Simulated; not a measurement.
# U12Fe2, a composed functional: a self-consistent calculation at fixed positions

Program: an electronic-structure code (development build), plane waves with its own PAW datasets. The cell matches entry 1522011 of the Crystallography Open Database, at 1.000 times its volume per atom.

## Input

Lengths are in Å, energies in eV and positions fractional. Keys for the starting density, mixing and convergence are left out.

```yaml
crystal:
  lattice:
    - [-5.14315, 5.14315, 2.6205]
    - [5.14315, -5.14315, 2.6205]
    - [5.14315, 5.14315, -2.6205]
  atoms:
    - { symbol: U, position: [0.1032, 0.214, 0.3172] }
    - { symbol: U, position: [0.214, 0.8968, 0.1108] }
    - { symbol: U, position: [0.8968, 0.786, 0.6828] }
    - { symbol: U, position: [0.786, 0.1032, 0.8892] }
    - { symbol: U, position: [0.3968, 0.714, 0.1108] }
    - { symbol: U, position: [0.286, 0.3968, 0.6828] }
    - { symbol: U, position: [0.6032, 0.286, 0.8892] }
    - { symbol: U, position: [0.714, 0.6032, 0.3172] }
    - { symbol: U, position: [0.9053, 0.4053, 0.3106] }
    - { symbol: U, position: [0.4053, 0.0947, 0.5] }
    - { symbol: U, position: [0.0947, 0.5947, 0.6894] }
    - { symbol: U, position: [0.5947, 0.9053, 0.5] }
    - { symbol: Fe, position: [0.25, 0.25, 0.0] }
    - { symbol: Fe, position: [0.75, 0.75, 0.0] }
kpoints:
  mp_grid: { grid: [4, 4, 3], shift: [0.5, 0.5, 0.5] }
magnetization:
  spin_polarized: false
scf:
  occupations: { method: fermi_dirac }
  lower_state_search: "off"
hamiltonian:
  pseudopotentials: { kind: paw }
  xc:
    exchange: { pbe: { weight: 1.0, kappa: 0.478, mu: 0.1857 } }
    correlation: pbe
basis:
  ecutwfc: 420
```

## Result

- Free energy: -176967.0552 eV per cell, -12640.5039 eV per atom (its zero depends on the PAW datasets)
- Energy extrapolated to zero smearing: -176966.4409 eV per cell
- Valence electrons: 200
- k-points at the start of the run: 16
- Spin: not polarised

Electrons near each atom are the smooth valence density's integral over a sphere (radii in Å: U 1.40, Fe 1.40). The spheres may overlap, only waves up to 11 Å⁻¹ are summed, and the values aren't ionic charges.

| Atom | Electrons |
|---|---|
| U 1 | 11.44 |
| U 2 | 11.44 |
| U 3 | 11.44 |
| U 4 | 11.44 |
| U 5 | 11.44 |
| U 6 | 11.44 |
| U 7 | 11.44 |
| U 8 | 11.44 |
| U 9 | 11.45 |
| U 10 | 11.45 |
| U 11 | 11.45 |
| U 12 | 11.45 |
| Fe 13 | 16.29 |
| Fe 14 | 16.29 |

Long-wave Fourier components of the smooth valence density, as the integral over the cell of the density times exp(-iG·r), in electrons:

| h k l | d, Å | Re | Im |
|---|---|---|---|
| 0 0 1 | 7.274 | 14.5 | 0.00 |
| 1 -1 0 | 7.274 | 14.5 | 0.00 |
| 1 -1 1 | 5.143 | 18.0 | 0.00 |
| 1 -1 -1 | 5.143 | 18.0 | 0.00 |
| 0 0 2 | 3.637 | 15.3 | 0.00 |
| 2 -2 0 | 3.637 | 15.3 | 0.00 |
| 0 1 1 | 3.457 | 4.35 | 0.00 |
| 0 1 -2 | 3.457 | -4.35 | 0.00 |
| 1 0 1 | 3.457 | -4.35 | 0.00 |
| 1 0 -2 | 3.457 | 4.35 | 0.00 |
| 1 -2 0 | 3.457 | -4.35 | 0.00 |
| 1 -2 1 | 3.457 | 4.35 | 0.00 |
| 2 -1 0 | 3.457 | 4.35 | 0.00 |
| 2 -1 -1 | 3.457 | -4.35 | 0.00 |

This state isn't known to be the ground state. Spin polarisation was switched off, and a magnetic state may lie much lower.
